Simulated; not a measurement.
# O4Os2, a composed functional: a self-consistent calculation at fixed positions

Program: an electronic-structure code (development build), plane waves with its own PAW datasets. The cell is strained, with displaced atoms. It was generated, and needn't be a real material.

## Input

Lengths are in Å, energies in eV and positions fractional. Keys for the starting density, mixing and convergence are left out.

```yaml
crystal:
  lattice:
    - [4.538363, -0.009545, 0.131152]
    - [-0.009545, 4.439617, 0.064803]
    - [0.092756, 0.045831, 3.243531]
  atoms:
    - { symbol: O, position: [0.265471, 0.303429, 0.030508] }
    - { symbol: O, position: [0.176585, 0.816695, 0.496405] }
    - { symbol: O, position: [0.715923, 0.715196, 0.039986] }
    - { symbol: O, position: [0.794064, 0.16984, 0.54926] }
    - { symbol: Os, position: [0.981286, 0.94902, 0.952714] }
    - { symbol: Os, position: [0.510386, 0.473434, 0.548453] }
kpoints:
  mp_grid: { grid: [4, 4, 6], shift: [0.5, 0.0, 0.5] }
magnetization:
  spin_polarized: false
scf:
  occupations: { method: fermi_dirac }
  lower_state_search: "off"
hamiltonian:
  pseudopotentials: { kind: paw }
  xc:
    exchange: { pbe: { weight: 1.0, kappa: 0.879, mu: 0.2511 } }
    correlation: { pbe: { weight: 1.0, beta: 0.0637 } }
basis:
  ecutwfc: 420
```

## Result

- Free energy: -25145.5002 eV per cell, -4190.9167 eV per atom (its zero depends on the PAW datasets)
- Energy extrapolated to zero smearing: -25145.4519 eV per cell
- Valence electrons: 56
- k-points at the start of the run: 48
- Spin: not polarised

Electrons near each atom are the smooth valence density's integral over a sphere (radii in Å: O 0.95, Os 1.40). The spheres may overlap, only waves up to 11 Å⁻¹ are summed, and the values aren't ionic charges.

| Atom | Electrons |
|---|---|
| O 1 | 5.69 |
| O 2 | 5.84 |
| O 3 | 6.08 |
| O 4 | 5.86 |
| Os 5 | 16.62 |
| Os 6 | 15.10 |

Long-wave Fourier components of the smooth valence density, as its integral over the cell times exp(-iG·r), in electrons:

| h k l | d, Å | Re | Im |
|---|---|---|---|
| 1 0 0 | 4.533 | 2.02 | 2.38 |
| 0 1 0 | 4.438 | 1.26 | 2.04 |
| 0 0 1 | 3.239 | -0.10 | 4.99 |
| 1 -1 0 | 3.180 | 21.2 | -3.31 |
| 1 1 0 | 3.163 | 18.6 | 6.23 |
| 1 0 1 | 2.710 | 9.65 | 0.67 |
| 0 1 1 | 2.653 | 9.89 | 4.22 |
| 0 1 -1 | 2.581 | 7.48 | 2.39 |
| 1 0 -1 | 2.566 | 11.9 | -0.32 |
| 1 1 1 | 2.335 | -15.3 | 7.44 |
| 1 -1 1 | 2.292 | 11.5 | 2.89 |
| 2 0 0 | 2.266 | 0.86 | -1.05 |
| 1 -1 -1 | 2.247 | 11.0 | -0.08 |
| 0 2 0 | 2.219 | 0.87 | 6.04 |

This state isn't known to be the ground state.
